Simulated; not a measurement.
# K4Zn2Cl8, revPBE: a self-consistent calculation at fixed positions

Program: an electronic-structure code (development build), plane waves with its own PAW datasets. The cell is a known structure type with other elements put in, then strained and with its atoms displaced. It was generated, and needn't be a real material.

## Input

Lengths are in Å, energies in eV and positions fractional. Keys for the starting density, mixing and convergence are left out.

```yaml
crystal:
  lattice:
    - [6.883137, -0.007857, -0.000135]
    - [-0.008159, 7.18391, -0.028728]
    - [-2.83893, -0.029988, 8.27873]
  atoms:
    - { symbol: K, position: [0.778645, 0.228552, 0.571904] }
    - { symbol: K, position: [0.207507, 0.743633, 0.427953] }
    - { symbol: K, position: [0.698324, 0.24735, 0.037814] }
    - { symbol: K, position: [0.299636, 0.747868, 0.980774] }
    - { symbol: Zn, position: [0.27155, 0.248712, 0.214464] }
    - { symbol: Zn, position: [0.706896, 0.742581, 0.793923] }
    - { symbol: Cl, position: [0.106772, 0.239488, 0.926054] }
    - { symbol: Cl, position: [0.889214, 0.731725, 0.062845] }
    - { symbol: Cl, position: [0.067723, 0.252976, 0.355881] }
    - { symbol: Cl, position: [0.907401, 0.765969, 0.608074] }
    - { symbol: Cl, position: [0.482403, 0.975926, 0.25659] }
    - { symbol: Cl, position: [0.500242, 0.495374, 0.747327] }
    - { symbol: Cl, position: [0.493074, 0.008794, 0.730668] }
    - { symbol: Cl, position: [0.519084, 0.52034, 0.259339] }
kpoints:
  mp_grid: { grid: [3, 3, 2], shift: [0.5, 0.5, 0.0] }
magnetization:
  spin_polarized: false
scf:
  occupations: { method: fermi_dirac }
  lower_state_search: "off"
hamiltonian:
  pseudopotentials: { kind: paw }
  xc: revpbe
basis:
  ecutwfc: 420
```

## Result

- Free energy: -21489.4782 eV per cell, -1534.9627 eV per atom (its zero depends on the PAW datasets)
- Energy extrapolated to zero smearing: -21489.4782 eV per cell
- Valence electrons: 116
- k-points at the start of the run: 10
- Spin: not polarised

Electrons near each atom are the smooth valence density's integral over a sphere (radii in Å: K 1.40, Zn 1.40, Cl 1.28). The spheres may overlap, only waves up to 11 Å⁻¹ are summed, and the values aren't ionic charges.

| Atom | Electrons |
|---|---|
| K 1 | 7.81 |
| K 2 | 7.81 |
| K 3 | 7.83 |
| K 4 | 7.85 |
| Zn 5 | 11.27 |
| Zn 6 | 11.32 |
| Cl 7 | 6.22 |
| Cl 8 | 6.25 |
| Cl 9 | 6.30 |
| Cl 10 | 6.22 |
| Cl 11 | 6.25 |
| Cl 12 | 6.28 |
| Cl 13 | 6.25 |
| Cl 14 | 6.22 |

Long-wave Fourier components of the smooth valence density, as its integral over the cell times exp(-iG·r), in electrons:

| h k l | d, Å | Re | Im |
|---|---|---|---|
| 0 0 1 | 8.278 | 8.12 | -1.69 |
| 0 1 0 | 7.184 | 0.53 | 1.28 |
| 1 0 0 | 6.511 | -10.0 | 0.59 |
| 1 0 -1 | 6.185 | 18.6 | 1.45 |
| 0 1 -1 | 5.447 | 15.9 | -1.09 |
| 0 1 1 | 5.404 | -19.6 | 0.59 |
| 1 -1 0 | 4.836 | 6.03 | 1.26 |
| 1 1 0 | 4.813 | -5.23 | -3.19 |
| 1 1 -1 | 4.690 | -6.15 | -3.39 |
| 1 -1 -1 | 4.684 | 8.26 | -1.92 |
| 1 0 1 | 4.462 | -27.8 | -2.51 |
| 1 0 -2 | 4.157 | 11.7 | 0.71 |
| 0 0 2 | 4.139 | -10.6 | -0.48 |
| 1 -1 1 | 3.804 | 3.85 | 1.01 |

This state isn't known to be the ground state.
